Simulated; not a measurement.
# Ir2B2Ba, PBE: a self-consistent calculation at fixed positions

Program: an electronic-structure code (development build), plane waves with its own PAW datasets. The cell is strained, with displaced atoms. It was generated, and needn't be a real material.

## Input

Lengths are in Å, energies in eV and positions fractional. Keys for the starting density, mixing and convergence are left out.

```yaml
crystal:
  lattice:
    - [-0.062159, 4.023462, 0.026919]
    - [4.020531, -0.062159, -0.041353]
    - [2.039125, 1.941635, -5.575282]
  atoms:
    - { symbol: Ir, position: [0.749597, 0.244161, 0.493139] }
    - { symbol: Ir, position: [0.254355, 0.754368, 0.492686] }
    - { symbol: B, position: [0.370964, 0.363552, 0.256176] }
    - { symbol: B, position: [0.626336, 0.612592, 0.758472] }
    - { symbol: Ba, position: [0.003562, 0.006011, 0.992915] }
kpoints:
  mp_grid: { grid: [5, 5, 3], shift: [0.0, 0.0, 0.5] }
magnetization:
  spin_polarized: false
scf:
  occupations: { method: fermi_dirac }
  lower_state_search: "off"
hamiltonian:
  pseudopotentials: { kind: paw }
  xc: pbe
basis:
  ecutwfc: 420
```

## Result

- Free energy: -30131.2096 eV per cell, -6026.2419 eV per atom (its zero depends on the PAW datasets)
- Energy extrapolated to zero smearing: -30131.1570 eV per cell
- Valence electrons: 50
- k-points at the start of the run: 38
- Spin: not polarised

Electrons near each atom are the smooth valence density's integral over a sphere (radii in Å: Ir 1.40, B 1.15, Ba 1.40). The spheres may overlap, only waves up to 11 Å⁻¹ are summed, and the values aren't ionic charges.

| Atom | Electrons |
|---|---|
| Ir 1 | 15.82 |
| Ir 2 | 15.83 |
| B 3 | 2.46 |
| B 4 | 2.37 |
| Ba 5 | 7.44 |

Long-wave Fourier components of the smooth valence density, as its integral over the cell times exp(-iG·r), in electrons:

| h k l | d, Å | Re | Im |
|---|---|---|---|
| 0 0 1 | 5.567 | -21.7 | -0.97 |
| 0 1 1 | 3.805 | 1.65 | -0.08 |
| 1 0 0 | 3.799 | 2.07 | -0.13 |
| 1 0 1 | 3.767 | 2.62 | 0.21 |
| 0 1 0 | 3.755 | 3.11 | -0.37 |
| 1 -1 0 | 2.887 | -13.4 | 0.20 |
| 1 1 1 | 2.800 | -13.1 | -0.63 |
| 0 0 2 | 2.783 | 18.8 | 2.11 |
| 0 1 2 | 2.755 | 4.91 | 0.17 |
| 1 0 -1 | 2.745 | 4.66 | -0.12 |
| 1 0 2 | 2.710 | 3.95 | 0.05 |
| 0 1 -1 | 2.699 | 3.55 | -0.02 |
| 1 -1 -1 | 2.589 | 19.3 | -1.10 |
| 1 -1 1 | 2.538 | 18.8 | 0.58 |

This state isn't known to be the ground state.
